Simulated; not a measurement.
# TiN6C6Si3, a composed functional: a self-consistent calculation at fixed positions

Program: an electronic-structure code (development build), plane waves with its own PAW datasets. The cell is a known structure type with other elements put in, at an estimated volume. It was generated, and needn't be a real material.

## Input

Lengths are in Å, energies in eV and positions fractional. Keys for the starting density, mixing and convergence are left out.

```yaml
crystal:
  lattice:
    - [6.84177416, 0.0, 0.0]
    - [-3.42088708, 5.92515128, 0.0]
    - [0.0, 0.0, 6.10220901]
  atoms:
    - { symbol: Ti, position: [0.0, 0.0, 0.0] }
    - { symbol: "N", position: [0.37647, 0.0, 0.32137] }
    - { symbol: "N", position: [0.0, 0.37647, 0.32137] }
    - { symbol: "N", position: [0.62353, 0.62353, 0.32137] }
    - { symbol: "N", position: [0.0, 0.62353, 0.67863] }
    - { symbol: "N", position: [0.62353, 0.0, 0.67863] }
    - { symbol: "N", position: [0.37647, 0.37647, 0.67863] }
    - { symbol: C, position: [0.23758, 0.0, 0.19419] }
    - { symbol: C, position: [0.0, 0.23758, 0.19419] }
    - { symbol: C, position: [0.76242, 0.76242, 0.19419] }
    - { symbol: C, position: [0.0, 0.76242, 0.80581] }
    - { symbol: C, position: [0.76242, 0.0, 0.80581] }
    - { symbol: C, position: [0.23758, 0.23758, 0.80581] }
    - { symbol: Si, position: [0.5, 0.0, 0.5] }
    - { symbol: Si, position: [0.0, 0.5, 0.5] }
    - { symbol: Si, position: [0.5, 0.5, 0.5] }
kpoints:
  mp_grid: { grid: [3, 3, 3], shift: [0.0, 0.0, 0.0] }
magnetization:
  spin_polarized: false
scf:
  occupations: { method: fermi_dirac, width: 0.0559 }
  lower_state_search: "off"
hamiltonian:
  pseudopotentials: { kind: paw }
  xc: { exchange: slater, correlation: pbe }
basis:
  ecutwfc: 420
```

## Result

- Free energy: -7812.6461 eV per cell, -488.2904 eV per atom (its zero depends on the PAW datasets)
- Energy extrapolated to zero smearing: -7812.6052 eV per cell
- Valence electrons: 78
- k-points at the start of the run: 7
- Spin: not polarised

Electrons near each atom are the smooth valence density's integral over a sphere (radii in Å: Ti 1.40, N 1.02, C 1.06, Si 1.40). The spheres may overlap, only waves up to 11 Å⁻¹ are summed, and the values aren't ionic charges.

| Atom | Electrons |
|---|---|
| Ti 1 | 12.18 |
| N 2 | 5.71 |
| N 3 | 5.71 |
| N 4 | 5.71 |
| N 5 | 5.71 |
| N 6 | 5.71 |
| N 7 | 5.71 |
| C 8 | 4.30 |
| C 9 | 4.30 |
| C 10 | 4.30 |
| C 11 | 4.30 |
| C 12 | 4.30 |
| C 13 | 4.30 |
| Si 14 | 6.68 |
| Si 15 | 6.68 |
| Si 16 | 6.68 |

Long-wave Fourier components of the smooth valence density, as its integral over the cell times exp(-iG·r), in electrons:

| h k l | d, Å | Re | Im |
|---|---|---|---|
| 0 0 1 | 6.102 | -2.50 | 0.00 |
| 0 1 0 | 5.925 | 11.8 | 0.00 |
| 1 0 0 | 5.925 | 11.8 | 0.00 |
| 1 -1 0 | 5.925 | 11.8 | 0.00 |
| 0 1 1 | 4.251 | 15.2 | 0.00 |
| 0 1 -1 | 4.251 | 15.2 | 0.00 |
| 1 0 1 | 4.251 | 15.2 | 0.00 |
| 1 0 -1 | 4.251 | 15.2 | 0.00 |
| 1 -1 1 | 4.251 | 15.2 | 0.00 |
| 1 -1 -1 | 4.251 | 15.2 | 0.00 |
| 1 1 0 | 3.421 | -7.53 | 0.00 |
| 1 -2 0 | 3.421 | -7.53 | 0.00 |
| 2 -1 0 | 3.421 | -7.53 | 0.00 |
| 0 0 2 | 3.051 | -12.1 | 0.00 |

This state isn't known to be the ground state.
